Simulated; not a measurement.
# Be4Sn8, a composed functional: a self-consistent calculation at fixed positions

Program: an electronic-structure code (development build), plane waves with its own PAW datasets. The cell is a known structure type with other elements put in, at an estimated volume, with no exact symmetry. It was generated, and needn't be a real material.

## Input

Lengths are in Å, energies in eV and positions fractional. Keys for the starting density, mixing and convergence are left out.

```yaml
crystal:
  lattice:
    - [-0.06387806, 5.38250945, -0.00062781]
    - [0.08038717, -2.69232391, 9.58045704]
    - [4.56839478, 2.63573768, 0.02441576]
  atoms:
    - { symbol: Be, position: [0.117763, 0.216216, 0.99482] }
    - { symbol: Be, position: [0.858649, 0.769389, 0.004136] }
    - { symbol: Be, position: [0.110157, 0.237077, 0.515358] }
    - { symbol: Be, position: [0.407892, 0.721424, 0.50362] }
    - { symbol: Sn, position: [0.35689, 0.824609, 0.040707] }
    - { symbol: Sn, position: [0.636167, 0.184156, 0.952748] }
    - { symbol: Sn, position: [0.857491, 0.662341, 0.488536] }
    - { symbol: Sn, position: [0.677461, 0.329586, 0.542771] }
    - { symbol: Sn, position: [0.791802, 0.984888, 0.327403] }
    - { symbol: Sn, position: [0.136027, 0.999942, 0.736843] }
    - { symbol: Sn, position: [0.481583, 0.485592, 0.154114] }
    - { symbol: Sn, position: [0.063289, 0.501663, 0.855384] }
kpoints:
  mp_grid: { grid: [4, 2, 4], shift: [0.5, 0.0, 0.5] }
magnetization:
  spin_polarized: false
scf:
  occupations: { method: methfessel_paxton, width: 0.0829 }
  lower_state_search: "off"
hamiltonian:
  pseudopotentials: { kind: paw }
  xc: { exchange: r2scan, correlation: pbe }
basis:
  ecutwfc: 500
```

## Result

- Free energy: -48671.6507 eV per cell, -4055.9709 eV per atom (its zero depends on the PAW datasets)
- Energy extrapolated to zero smearing: -48671.6500 eV per cell
- Valence electrons: 120
- k-points at the start of the run: 16
- Spin: not polarised

Electrons near each atom are the smooth valence density's integral over a sphere (radii in Å: Be 1.31, Sn 1.40). The spheres may overlap, only waves up to 11 Å⁻¹ are summed, and the values aren't ionic charges.

| Atom | Electrons |
|---|---|
| Be 1 | 1.74 |
| Be 2 | 1.75 |
| Be 3 | 1.65 |
| Be 4 | 1.64 |
| Sn 5 | 12.24 |
| Sn 6 | 12.36 |
| Sn 7 | 12.25 |
| Sn 8 | 12.29 |
| Sn 9 | 12.28 |
| Sn 10 | 12.34 |
| Sn 11 | 12.25 |
| Sn 12 | 12.26 |

Long-wave Fourier components of the smooth valence density, as its integral over the cell times exp(-iG·r), in electrons:

| h k l | d, Å | Re | Im |
|---|---|---|---|
| 0 1 0 | 9.580 | -1.53 | -0.44 |
| 0 2 0 | 4.790 | 14.1 | 3.19 |
| 0 0 1 | 4.599 | 6.43 | 3.52 |
| 1 -1 0 | 4.565 | -9.43 | -11.6 |
| 1 0 0 | 4.554 | -1.16 | 13.3 |
| 1 0 1 | 4.476 | -2.33 | -4.85 |
| 1 -1 1 | 4.465 | -1.51 | -0.71 |
| 0 1 1 | 4.163 | 9.48 | -0.40 |
| 0 1 -1 | 4.129 | -6.87 | -1.71 |
| 1 -2 0 | 3.792 | 6.00 | -0.14 |
| 1 1 0 | 3.773 | 15.8 | 7.24 |
| 1 1 1 | 3.740 | 15.3 | -6.47 |
| 1 -2 1 | 3.722 | 16.9 | 13.8 |
| 0 2 1 | 3.335 | 7.54 | 0.99 |

This state isn't known to be the ground state.
